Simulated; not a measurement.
# Sb4Rh8, a composed functional: a self-consistent calculation at fixed positions

Program: an electronic-structure code (development build), plane waves with its own PAW datasets. The cell matches entry 7222905 of the Crystallography Open Database, at 0.999 times its volume per atom.

## Input

Lengths are in Å, energies in eV and positions fractional. Keys for the starting density, mixing and convergence are left out.

```yaml
crystal:
  lattice:
    - [5.73371768, 0.0, 0.0]
    - [0.0, 4.17933641, 0.0]
    - [0.0, 0.0, 7.94583715]
  atoms:
    - { symbol: Sb, position: [0.2861, 0.25, 0.1079] }
    - { symbol: Sb, position: [0.2139, 0.75, 0.6079] }
    - { symbol: Sb, position: [0.7861, 0.25, 0.3921] }
    - { symbol: Sb, position: [0.7139, 0.75, 0.8921] }
    - { symbol: Rh, position: [0.9591, 0.25, 0.7032] }
    - { symbol: Rh, position: [0.5409, 0.75, 0.2032] }
    - { symbol: Rh, position: [0.4591, 0.25, 0.7968] }
    - { symbol: Rh, position: [0.0409, 0.75, 0.2968] }
    - { symbol: Rh, position: [0.8384, 0.25, 0.0677] }
    - { symbol: Rh, position: [0.6616, 0.75, 0.5677] }
    - { symbol: Rh, position: [0.3384, 0.25, 0.4323] }
    - { symbol: Rh, position: [0.1616, 0.75, 0.9323] }
kpoints:
  mp_grid: { grid: [3, 4, 3], shift: [0.0, 0.5, 0.0] }
magnetization:
  spin_polarized: false
scf:
  occupations: { method: gaussian, width: 0.1875 }
  lower_state_search: "off"
hamiltonian:
  pseudopotentials: { kind: paw }
  xc: { exchange: rpw86, correlation: lda }
basis:
  ecutwfc: 420
```

## Result

- Free energy: -78346.9165 eV per cell, -6528.9097 eV per atom (its zero depends on the PAW datasets)
- Energy extrapolated to zero smearing: -78346.8509 eV per cell
- Valence electrons: 196
- k-points at the start of the run: 8
- Spin: not polarised

Electrons near each atom are the smooth valence density's integral over a sphere (radii in Å: Sb 1.40, Rh 1.40). The spheres may overlap, only waves up to 11 Å⁻¹ are summed, and the values aren't ionic charges.

| Atom | Electrons |
|---|---|
| Sb 1 | 13.48 |
| Sb 2 | 13.48 |
| Sb 3 | 13.48 |
| Sb 4 | 13.48 |
| Rh 5 | 16.40 |
| Rh 6 | 16.40 |
| Rh 7 | 16.40 |
| Rh 8 | 16.40 |
| Rh 9 | 16.52 |
| Rh 10 | 16.52 |
| Rh 11 | 16.52 |
| Rh 12 | 16.52 |

Long-wave Fourier components of the smooth valence density, as its integral over the cell times exp(-iG·r), in electrons:

| h k l | d, Å | Re | Im |
|---|---|---|---|
| 1 0 1 | 4.650 | 2.98 | 0.00 |
| 1 0 -1 | 4.650 | 2.98 | 0.00 |
| 0 0 2 | 3.973 | 0.28 | 0.00 |
| 0 1 1 | 3.699 | 1.31 | 0.00 |
| 0 1 -1 | 3.699 | -1.31 | 0.00 |
| 1 0 2 | 3.266 | -0.11 | 0.00 |
| 1 0 -2 | 3.266 | 0.11 | 0.00 |
| 1 1 1 | 3.108 | 3.36 | 0.00 |
| 1 1 -1 | 3.108 | 3.36 | 0.00 |
| 1 -1 1 | 3.108 | -3.36 | 0.00 |
| 1 -1 -1 | 3.108 | -3.36 | 0.00 |
| 2 0 0 | 2.867 | -13.0 | 0.00 |
| 2 0 1 | 2.697 | 5.04 | 0.00 |
| 2 0 -1 | 2.697 | -5.04 | 0.00 |

This state isn't known to be the ground state.
